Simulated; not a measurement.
# MgTl2O2H4, PBE with spin-orbit coupling: a self-consistent calculation at fixed positions

Program: an electronic-structure code (development build), plane waves with its own PAW datasets. The cell is a known structure type with other elements put in, at an estimated volume. It was generated, and needn't be a real material.

## Input

Lengths are in Å, energies in eV and positions fractional. Keys for the starting density, mixing and convergence are left out.

```yaml
crystal:
  lattice:
    - [3.753838, 4.343662, 0.0]
    - [3.753838, -4.343662, 0.0]
    - [0.577407, 0.0, -3.662159]
  atoms:
    - { symbol: Mg, position: [0.0, 0.0, 0.0] }
    - { symbol: Tl, position: [0.2441, 0.2441, 0.4297] }
    - { symbol: Tl, position: [0.7559, 0.7559, 0.5703] }
    - { symbol: O, position: [0.2363, 0.7637, 0.0] }
    - { symbol: O, position: [0.7637, 0.2363, 0.0] }
    - { symbol: H, position: [0.390414, 0.770499, 0.852232] }
    - { symbol: H, position: [0.229501, 0.609586, 0.147768] }
    - { symbol: H, position: [0.609586, 0.229501, 0.147768] }
    - { symbol: H, position: [0.770499, 0.390414, 0.852232] }
kpoints:
  mp_grid: { grid: [3, 3, 5], shift: [0.5, 0.5, 0.0] }
magnetization:
  noncollinear: true
  spin_orbit: true
scf:
  occupations: { method: fermi_dirac }
hamiltonian:
  pseudopotentials: { kind: paw_fr }
  xc: pbe
basis:
  ecutwfc: 420
```

## Result

- Free energy: -26080.0756 eV per cell, -2897.7862 eV per atom (its zero depends on the PAW datasets)
- Energy extrapolated to zero smearing: -26080.0473 eV per cell
- Valence electrons: 52
- k-points at the start of the run: 16
- Spin: spinor wavefunctions, with every site's spin moment under 0.01 μB

Electrons near each atom are the smooth valence density's integral over a sphere (radii in Å: Mg 1.40, Tl 1.40, O 0.95, H 0.66). The spheres may overlap, only waves up to 11 Å⁻¹ are summed, and the values aren't ionic charges.

| Atom | Electrons |
|---|---|
| Mg 1 | 9.55 |
| Tl 2 | 11.44 |
| Tl 3 | 11.44 |
| O 4 | 5.99 |
| O 5 | 5.99 |
| H 6 | 1.02 |
| H 7 | 1.02 |
| H 8 | 1.02 |
| H 9 | 1.02 |

Long-wave Fourier components of the smooth valence density, as its integral over the cell times exp(-iG·r), in electrons:

| h k l | d, Å | Re | Im |
|---|---|---|---|
| 0 1 0 | 5.640 | 9.47 | 0.00 |
| 1 0 0 | 5.640 | 9.47 | 0.00 |
| 1 -1 0 | 4.344 | 14.7 | 0.00 |
| 1 1 0 | 3.708 | 2.34 | 0.00 |
| 0 0 1 | 3.662 | 4.10 | 0.00 |
| 0 1 1 | 3.252 | 0.46 | 0.00 |
| 1 0 1 | 3.252 | 0.46 | 0.00 |
| 0 1 -1 | 2.918 | 12.8 | 0.00 |
| 1 0 -1 | 2.918 | 12.8 | 0.00 |
| 1 1 1 | 2.836 | 28.4 | 0.00 |
| 0 2 0 | 2.820 | -15.2 | 0.00 |
| 2 0 0 | 2.820 | -15.2 | 0.00 |
| 1 -1 1 | 2.800 | -14.0 | 0.00 |
| 1 -1 -1 | 2.800 | -14.0 | 0.00 |

This state isn't known to be the ground state.
